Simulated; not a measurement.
# Pd4H15Rb8, r2SCAN +U: a self-consistent calculation at fixed positions

Program: an electronic-structure code (development build), plane waves with its own PAW datasets. The cell is a crystal's, with a point defect. It was generated, and needn't be a real material.

## Input

Lengths are in Å, energies in eV and positions fractional. Keys for the starting density, mixing and convergence are left out.

```yaml
crystal:
  lattice:
    - [11.455436, -0.116442, 0.165316]
    - [-0.058221, 5.978174, -0.007656]
    - [0.120504, -0.011162, 8.674744]
  atoms:
    - { symbol: Pd, position: [0.997867, 0.997249, 0.991094] }
    - { symbol: Pd, position: [0.499763, 0.999097, 0.007122] }
    - { symbol: Pd, position: [0.251491, 0.499722, 0.504075] }
    - { symbol: Pd, position: [0.753852, 0.496931, 0.492514] }
    - { symbol: H, position: [0.098356, 0.201127, 0.995902] }
    - { symbol: H, position: [0.60583, 0.207055, 0.001618] }
    - { symbol: H, position: [0.153998, 0.695661, 0.49576] }
    - { symbol: H, position: [0.398029, 0.790808, 0.997982] }
    - { symbol: H, position: [0.898808, 0.802784, 0.996192] }
    - { symbol: H, position: [0.352323, 0.301188, 0.494512] }
    - { symbol: H, position: [0.847869, 0.304043, 0.495165] }
    - { symbol: H, position: [0.001514, 0.997656, 0.198662] }
    - { symbol: H, position: [0.498698, 0.000994, 0.197203] }
    - { symbol: H, position: [0.248995, 0.490361, 0.693076] }
    - { symbol: H, position: [0.749496, 0.506041, 0.700253] }
    - { symbol: H, position: [0.246828, 0.498122, 0.300686] }
    - { symbol: H, position: [0.753816, 0.499182, 0.303129] }
    - { symbol: H, position: [0.002173, 0.013205, 0.799996] }
    - { symbol: H, position: [0.496283, 0.995495, 0.80481] }
    - { symbol: Rb, position: [3.7e-05, 0.501707, 0.239454] }
    - { symbol: Rb, position: [0.494154, 0.490744, 0.252958] }
    - { symbol: Rb, position: [0.995777, 0.497956, 0.751412] }
    - { symbol: Rb, position: [0.497866, 0.507651, 0.746099] }
    - { symbol: Rb, position: [0.248672, 0.006339, 0.252195] }
    - { symbol: Rb, position: [0.74747, 0.006907, 0.255642] }
    - { symbol: Rb, position: [0.246663, 0.002051, 0.74481] }
    - { symbol: Rb, position: [0.749216, 0.998976, 0.752588] }
kpoints:
  mp_grid: { grid: [2, 3, 2], shift: [0.0, 0.5, 0.0] }
magnetization:
  spin_polarized: false
scf:
  occupations: { method: fermi_dirac }
  lower_state_search: "off"
hamiltonian:
  pseudopotentials: { kind: paw }
  xc: r2scan
  hubbard:
    projectors: all-electron-ortho-atomic
    sites: [{ species: Pd, l: d, u_eff: 1.31 }]
total_charge: 1
basis:
  ecutwfc: 500
```

## Result

- Free energy: -54416.2051 eV per cell, -2015.4150 eV per atom (its zero depends on the PAW datasets)
- Energy extrapolated to zero smearing: -54416.1920 eV per cell
- Valence electrons: 158
- k-points at the start of the run: 8
- Spin: not polarised

Electrons near each atom are the smooth valence density's integral over a sphere (radii in Å: Pd 1.40, H 0.66, Rb 1.40). The spheres may overlap, only waves up to 11 Å⁻¹ are summed, and the values aren't ionic charges.

| Atom | Electrons |
|---|---|
| Pd 1 | 17.61 |
| Pd 2 | 17.54 |
| Pd 3 | 17.61 |
| Pd 4 | 17.44 |
| H 5 | 0.67 |
| H 6 | 0.65 |
| H 7 | 0.68 |
| H 8 | 0.65 |
| H 9 | 0.70 |
| H 10 | 0.67 |
| H 11 | 0.65 |
| H 12 | 0.63 |
| H 13 | 0.68 |
| H 14 | 0.68 |
| H 15 | 0.63 |
| H 16 | 0.64 |
| H 17 | 0.68 |
| H 18 | 0.67 |
| H 19 | 0.64 |
| Rb 20 | 7.45 |
| Rb 21 | 7.45 |
| Rb 22 | 7.46 |
| Rb 23 | 7.45 |
| Rb 24 | 7.45 |
| Rb 25 | 7.45 |
| Rb 26 | 7.46 |
| Rb 27 | 7.45 |

Eigenvalues of the Hubbard occupation matrices (for one spin):

- Pd 1 4d: 0.71 0.97 1.00 1.00 1.00
- Pd 2 4d: 0.70 0.97 1.00 1.00 1.00
- Pd 3 4d: 0.71 0.97 1.00 1.00 1.00
- Pd 4 4d: 0.69 0.98 1.00 1.00 1.00

Long-wave Fourier components of the smooth valence density, as its integral over the cell times exp(-iG·r), in electrons:

| h k l | d, Å | Re | Im |
|---|---|---|---|
| 1 0 0 | 11.450 | 1.00 | -1.13 |
| 0 0 1 | 8.672 | 1.06 | -0.19 |
| 1 0 1 | 7.009 | 0.80 | 3.45 |
| 1 0 -1 | 6.821 | -0.73 | -0.18 |
| 0 1 0 | 5.977 | 0.28 | -1.77 |
| 2 0 0 | 5.725 | 0.31 | 2.91 |
| 1 -1 0 | 5.342 | -1.32 | -0.21 |
| 1 1 0 | 5.256 | 0.55 | 1.47 |
| 0 1 -1 | 4.926 | 65.8 | 1.14 |
| 0 1 1 | 4.917 | 63.7 | 2.18 |
| 2 0 1 | 4.841 | 65.6 | -1.01 |
| 2 0 -1 | 4.717 | 64.9 | -2.05 |
| 1 -1 1 | 4.580 | -0.91 | 2.58 |
| 1 -1 -1 | 4.518 | 2.37 | -1.31 |

This state isn't known to be the ground state.
